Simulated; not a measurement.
# Ag2Sn2Lu2, PBE: a self-consistent calculation at fixed positions

Program: an electronic-structure code (development build), plane waves with its own PAW datasets. The cell is a known structure type with other elements put in, then strained and with its atoms displaced. It was generated, and needn't be a real material.

## Input

Lengths are in Å, energies in eV and positions fractional. Keys for the starting density, mixing and convergence are left out.

```yaml
crystal:
  lattice:
    - [4.726266, 0.014405, 0.007276]
    - [-2.350658, 4.084657, -0.001077]
    - [0.011411, 0.004637, 7.408066]
  atoms:
    - { symbol: Ag, position: [0.765275, 0.448025, 0.298596] }
    - { symbol: Ag, position: [0.308806, 0.67975, 0.799957] }
    - { symbol: Sn, position: [0.593815, 0.240607, 0.719941] }
    - { symbol: Sn, position: [0.25958, 0.661356, 0.200543] }
    - { symbol: Lu, position: [0.927057, 0.901272, 0.032835] }
    - { symbol: Lu, position: [0.959457, 0.941933, 0.539697] }
kpoints:
  mp_grid: { grid: [5, 5, 3], shift: [0.0, 0.0, 0.0] }
magnetization:
  spin_polarized: false
scf:
  occupations: { method: gaussian, width: 0.0124 }
  lower_state_search: "off"
hamiltonian:
  pseudopotentials: { kind: paw }
  xc: pbe
basis:
  ecutwfc: 420
```

## Result

- Free energy: -56693.1733 eV per cell, -9448.8622 eV per atom (its zero depends on the PAW datasets)
- Energy extrapolated to zero smearing: -56693.1733 eV per cell
- Valence electrons: 116
- k-points at the start of the run: 38
- Spin: not polarised

Electrons near each atom are the smooth valence density's integral over a sphere (radii in Å: Ag 1.40, Sn 1.40, Lu 1.40). The spheres may overlap, only waves up to 11 Å⁻¹ are summed, and the values aren't ionic charges.

| Atom | Electrons |
|---|---|
| Ag 1 | 18.52 |
| Ag 2 | 18.28 |
| Sn 3 | 12.51 |
| Sn 4 | 12.79 |
| Lu 5 | 22.93 |
| Lu 6 | 22.83 |

Long-wave Fourier components of the smooth valence density, as the integral over the cell of the density times exp(-iG·r), in electrons:

| h k l | d, Å | Re | Im |
|---|---|---|---|
| 0 0 1 | 7.408 | 1.87 | 1.30 |
| 1 0 0 | 4.104 | 24.0 | 10.2 |
| 0 1 0 | 4.092 | 9.24 | 26.0 |
| 1 -1 0 | 4.082 | 8.30 | -10.5 |
| 0 0 2 | 3.704 | -5.98 | -9.33 |
| 1 0 1 | 3.595 | 10.6 | -20.9 |
| 1 0 -1 | 3.585 | -14.2 | 3.67 |
| 0 1 1 | 3.584 | -0.46 | 27.2 |
| 0 1 -1 | 3.580 | -2.47 | 0.25 |
| 1 -1 1 | 3.578 | -12.1 | 7.90 |
| 1 -1 -1 | 3.572 | 7.10 | 10.3 |
| 1 0 2 | 2.754 | 37.5 | -0.93 |
| 0 1 2 | 2.748 | 44.7 | -9.78 |
| 1 -1 2 | 2.746 | 47.9 | -16.4 |

This state isn't known to be the ground state.
